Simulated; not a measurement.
# FGeCa3, a composed functional: a self-consistent calculation at fixed positions

Program: an electronic-structure code (development build), plane waves with its own PAW datasets. The cell is a known structure type with other elements put in, at an estimated volume. It was generated, and needn't be a real material.

## Input

Lengths are in Å, energies in eV and positions fractional. Keys for the starting density, mixing and convergence are left out.

```yaml
crystal:
  lattice:
    - [4.832564, 0.0, 0.0]
    - [0.0, 4.832564, 0.0]
    - [0.0, 0.0, 4.832564]
  atoms:
    - { symbol: F, position: [0.5, 0.5, 0.5] }
    - { symbol: Ge, position: [0.0, 0.0, 0.0] }
    - { symbol: Ca, position: [0.0, 0.5, 0.5] }
    - { symbol: Ca, position: [0.5, 0.0, 0.5] }
    - { symbol: Ca, position: [0.5, 0.5, 0.0] }
kpoints:
  mp_grid: { grid: [4, 4, 4], shift: [0.0, 0.0, 0.0] }
magnetization:
  spin_polarized: false
scf:
  occupations: { method: gaussian, width: 0.1348 }
  lower_state_search: "off"
hamiltonian:
  pseudopotentials: { kind: paw }
  xc: { exchange: { rpw86: 0.29, pbe: 0.71 }, correlation: pbe }
basis:
  ecutwfc: 420
```

## Result

- Free energy: -10584.8979 eV per cell, -2116.9796 eV per atom (its zero depends on the PAW datasets)
- Energy extrapolated to zero smearing: -10584.8856 eV per cell
- Valence electrons: 51
- k-points at the start of the run: 10
- Spin: not polarised

Electrons near each atom are the smooth valence density's integral over a sphere (radii in Å: F 0.96, Ge 1.40, Ca 1.40). The spheres may overlap, only waves up to 11 Å⁻¹ are summed, and the values aren't ionic charges.

| Atom | Electrons |
|---|---|
| F 1 | 6.73 |
| Ge 2 | 12.73 |
| Ca 3 | 8.50 |
| Ca 4 | 8.50 |
| Ca 5 | 8.50 |

Long-wave Fourier components of the smooth valence density, as its integral over the cell times exp(-iG·r), in electrons:

| h k l | d, Å | Re | Im |
|---|---|---|---|
| 0 0 1 | 4.833 | -1.74 | 0.00 |
| 0 1 0 | 4.833 | -1.74 | 0.00 |
| 1 0 0 | 4.833 | -1.74 | 0.00 |
| 0 1 1 | 3.417 | 9.88 | 0.00 |
| 0 1 -1 | 3.417 | 9.88 | 0.00 |
| 1 0 1 | 3.417 | 9.88 | 0.00 |
| 1 0 -1 | 3.417 | 9.88 | 0.00 |
| 1 1 0 | 3.417 | 9.88 | 0.00 |
| 1 -1 0 | 3.417 | 9.88 | 0.00 |
| 1 1 1 | 2.790 | 19.7 | 0.00 |
| 1 1 -1 | 2.790 | 19.7 | 0.00 |
| 1 -1 1 | 2.790 | 19.7 | 0.00 |
| 1 -1 -1 | 2.790 | 19.7 | 0.00 |
| 0 0 2 | 2.416 | 26.9 | 0.00 |

This state isn't known to be the ground state.
